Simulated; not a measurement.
# Rb4O12C12, PBE: a self-consistent calculation at fixed positions

Program: an electronic-structure code (development build), plane waves with its own PAW datasets. The cell is strained, with displaced atoms. It was generated, and needn't be a real material.

## Input

Lengths are in Å, energies in eV and positions fractional. Keys for the starting density, mixing and convergence are left out.

```yaml
crystal:
  lattice:
    - [6.307549, 4.245069, -0.049784]
    - [5.817122, -4.239709, 3.826915]
    - [0.905064, 0.102883, -7.532403]
  atoms:
    - { symbol: Rb, position: [0.659718, 0.669816, 0.807411] }
    - { symbol: Rb, position: [0.662955, 0.662606, 0.291611] }
    - { symbol: Rb, position: [0.332808, 0.33762, 0.709252] }
    - { symbol: Rb, position: [0.336035, 0.329984, 0.213796] }
    - { symbol: O, position: [0.331981, 0.673673, 0.07817] }
    - { symbol: O, position: [0.326008, 0.672309, 0.582993] }
    - { symbol: O, position: [0.680428, 0.322309, 0.403857] }
    - { symbol: O, position: [0.672588, 0.321746, 0.91008] }
    - { symbol: O, position: [0.320258, 0.008332, 0.374155] }
    - { symbol: O, position: [0.333683, 0.00275, 0.873632] }
    - { symbol: O, position: [0.996592, 0.676566, 0.959391] }
    - { symbol: O, position: [0.992008, 0.667444, 0.464595] }
    - { symbol: O, position: [0.685611, 0.99528, 0.125459] }
    - { symbol: O, position: [0.67686, 0.999759, 0.61499] }
    - { symbol: O, position: [0.005445, 0.328372, 0.525669] }
    - { symbol: O, position: [0.997988, 0.325688, 0.036789] }
    - { symbol: C, position: [0.170607, 0.822079, 0.166524] }
    - { symbol: C, position: [0.175154, 0.830846, 0.669683] }
    - { symbol: C, position: [0.825643, 0.186055, 0.335523] }
    - { symbol: C, position: [0.817297, 0.169581, 0.842964] }
    - { symbol: C, position: [0.183727, 0.993097, 0.312428] }
    - { symbol: C, position: [0.176792, 0.005555, 0.817525] }
    - { symbol: C, position: [0.999471, 0.82157, 0.097026] }
    - { symbol: C, position: [0.000895, 0.820086, 0.591642] }
    - { symbol: C, position: [0.82409, 0.99174, 0.181643] }
    - { symbol: C, position: [0.821347, 0.002561, 0.684771] }
    - { symbol: C, position: [0.004915, 0.17857, 0.398659] }
    - { symbol: C, position: [0.991467, 0.184674, 0.906861] }
kpoints:
  mp_grid: { grid: [3, 3, 3], shift: [0.5, 0.0, 0.0] }
magnetization:
  spin_polarized: false
scf:
  occupations: { method: fermi_dirac, width: 0.0132 }
  lower_state_search: "off"
hamiltonian:
  pseudopotentials: { kind: paw }
  xc: pbe
basis:
  ecutwfc: 420
```

## Result

- Free energy: -22885.6663 eV per cell, -817.3452 eV per atom (its zero depends on the PAW datasets)
- Energy extrapolated to zero smearing: -22885.6663 eV per cell
- Valence electrons: 156
- k-points at the start of the run: 14
- Spin: not polarised

Electrons near each atom are the smooth valence density's integral over a sphere (radii in Å: Rb 1.40, O 0.95, C 1.06). The spheres may overlap, only waves up to 11 Å⁻¹ are summed, and the values aren't ionic charges.

| Atom | Electrons |
|---|---|
| Rb 1 | 7.46 |
| Rb 2 | 7.46 |
| Rb 3 | 7.46 |
| Rb 4 | 7.46 |
| O 5 | 5.83 |
| O 6 | 5.82 |
| O 7 | 6.01 |
| O 8 | 5.90 |
| O 9 | 5.99 |
| O 10 | 5.81 |
| O 11 | 5.93 |
| O 12 | 5.87 |
| O 13 | 6.05 |
| O 14 | 5.87 |
| O 15 | 5.94 |
| O 16 | 5.98 |
| C 17 | 4.99 |
| C 18 | 4.92 |
| C 19 | 5.30 |
| C 20 | 5.22 |
| C 21 | 5.31 |
| C 22 | 4.89 |
| C 23 | 5.23 |
| C 24 | 4.91 |
| C 25 | 5.41 |
| C 26 | 5.08 |
| C 27 | 5.15 |
| C 28 | 5.24 |

Long-wave Fourier components of the smooth valence density, as its integral over the cell times exp(-iG·r), in electrons:

| h k l | d, Å | Re | Im |
|---|---|---|---|
| 1 0 0 | 7.007 | 13.1 | 0.57 |
| 0 1 0 | 6.969 | 13.0 | -0.28 |
| 0 0 1 | 6.752 | 0.73 | -1.08 |
| 0 1 -1 | 6.506 | 1.03 | 0.81 |
| 1 1 0 | 6.244 | 12.5 | 0.06 |
| 1 0 1 | 5.652 | 0.07 | 0.30 |
| 1 1 -1 | 5.020 | 2.21 | -0.38 |
| 1 -1 1 | 4.550 | 0.02 | -0.41 |
| 1 0 -1 | 4.331 | -1.28 | 1.90 |
| 1 1 1 | 4.245 | -0.11 | -0.31 |
| 1 -1 0 | 4.215 | -3.72 | 0.52 |
| 0 1 1 | 4.035 | -0.43 | 0.96 |
| 0 2 -1 | 3.878 | -2.09 | -0.80 |
| 1 2 -1 | 3.857 | -1.17 | -0.87 |

This state isn't known to be the ground state.
